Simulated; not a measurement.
# Si4Mg8, a composed functional: a self-consistent calculation at fixed positions

Program: an electronic-structure code (development build), plane waves with its own PAW datasets. The cell is strained, with displaced atoms. It was generated, and needn't be a real material.

## Input

Lengths are in Å, energies in eV and positions fractional. Keys for the starting density, mixing and convergence are left out.

```yaml
crystal:
  lattice:
    - [-3.187513, 3.198669, 6.352603]
    - [3.178484, -3.195196, 6.346352]
    - [3.179358, 3.193292, -0.001389]
  atoms:
    - { symbol: Si, position: [0.009935, 0.002716, 0.001812] }
    - { symbol: Si, position: [0.004384, 0.501513, 0.491493] }
    - { symbol: Si, position: [0.49318, 0.009136, 0.491033] }
    - { symbol: Si, position: [0.495449, 0.507105, 0.012271] }
    - { symbol: Mg, position: [0.124161, 0.123119, 0.482234] }
    - { symbol: Mg, position: [0.129527, 0.613811, 0.008558] }
    - { symbol: Mg, position: [0.637561, 0.115733, 0.006958] }
    - { symbol: Mg, position: [0.60874, 0.621639, 0.503341] }
    - { symbol: Mg, position: [0.36657, 0.376858, 0.517394] }
    - { symbol: Mg, position: [0.380909, 0.866361, 0.014501] }
    - { symbol: Mg, position: [0.880029, 0.367739, 0.002004] }
    - { symbol: Mg, position: [0.86489, 0.886852, 0.540401] }
kpoints:
  mp_grid: { grid: [3, 3, 4], shift: [0.5, 0.5, 0.0] }
magnetization:
  spin_polarized: false
scf:
  occupations: { method: fermi_dirac }
  lower_state_search: "off"
hamiltonian:
  pseudopotentials: { kind: paw }
  xc: { exchange: r2scan, correlation: pbesol }
basis:
  ecutwfc: 500
```

## Result

- Free energy: -17995.4539 eV per cell, -1499.6212 eV per atom (its zero depends on the PAW datasets)
- Energy extrapolated to zero smearing: -17995.4525 eV per cell
- Valence electrons: 96
- k-points at the start of the run: 19
- Spin: not polarised

Electrons near each atom are the smooth valence density's integral over a sphere (radii in Å: Si 1.40, Mg 1.40). The spheres may overlap, only waves up to 11 Å⁻¹ are summed, and the values aren't ionic charges.

| Atom | Electrons |
|---|---|
| Si 1 | 3.43 |
| Si 2 | 3.39 |
| Si 3 | 3.41 |
| Si 4 | 3.44 |
| Mg 5 | 8.94 |
| Mg 6 | 8.93 |
| Mg 7 | 8.90 |
| Mg 8 | 8.90 |
| Mg 9 | 8.94 |
| Mg 10 | 8.94 |
| Mg 11 | 8.90 |
| Mg 12 | 8.88 |

Long-wave Fourier components of the smooth valence density, as its integral over the cell times exp(-iG·r), in electrons:

| h k l | d, Å | Re | Im |
|---|---|---|---|
| 1 0 0 | 7.360 | -0.34 | -0.82 |
| 0 1 0 | 7.350 | 0.19 | -0.59 |
| 1 1 0 | 6.349 | 1.04 | -0.09 |
| 1 -1 0 | 4.511 | 0.06 | 5.53 |
| 0 0 1 | 4.506 | 0.32 | 0.05 |
| 1 0 1 | 3.849 | -1.00 | 1.44 |
| 0 1 -1 | 3.848 | 0.68 | 0.71 |
| 1 0 -1 | 3.838 | 3.03 | 0.41 |
| 0 1 1 | 3.835 | -1.10 | 0.55 |
| 2 1 0 | 3.834 | -1.62 | 1.77 |
| 1 2 0 | 3.830 | 0.46 | 0.87 |
| 2 0 0 | 3.680 | 6.79 | 0.05 |
| 1 1 -1 | 3.676 | 10.3 | -0.15 |
| 0 2 0 | 3.675 | 9.76 | -0.55 |

This state isn't known to be the ground state.
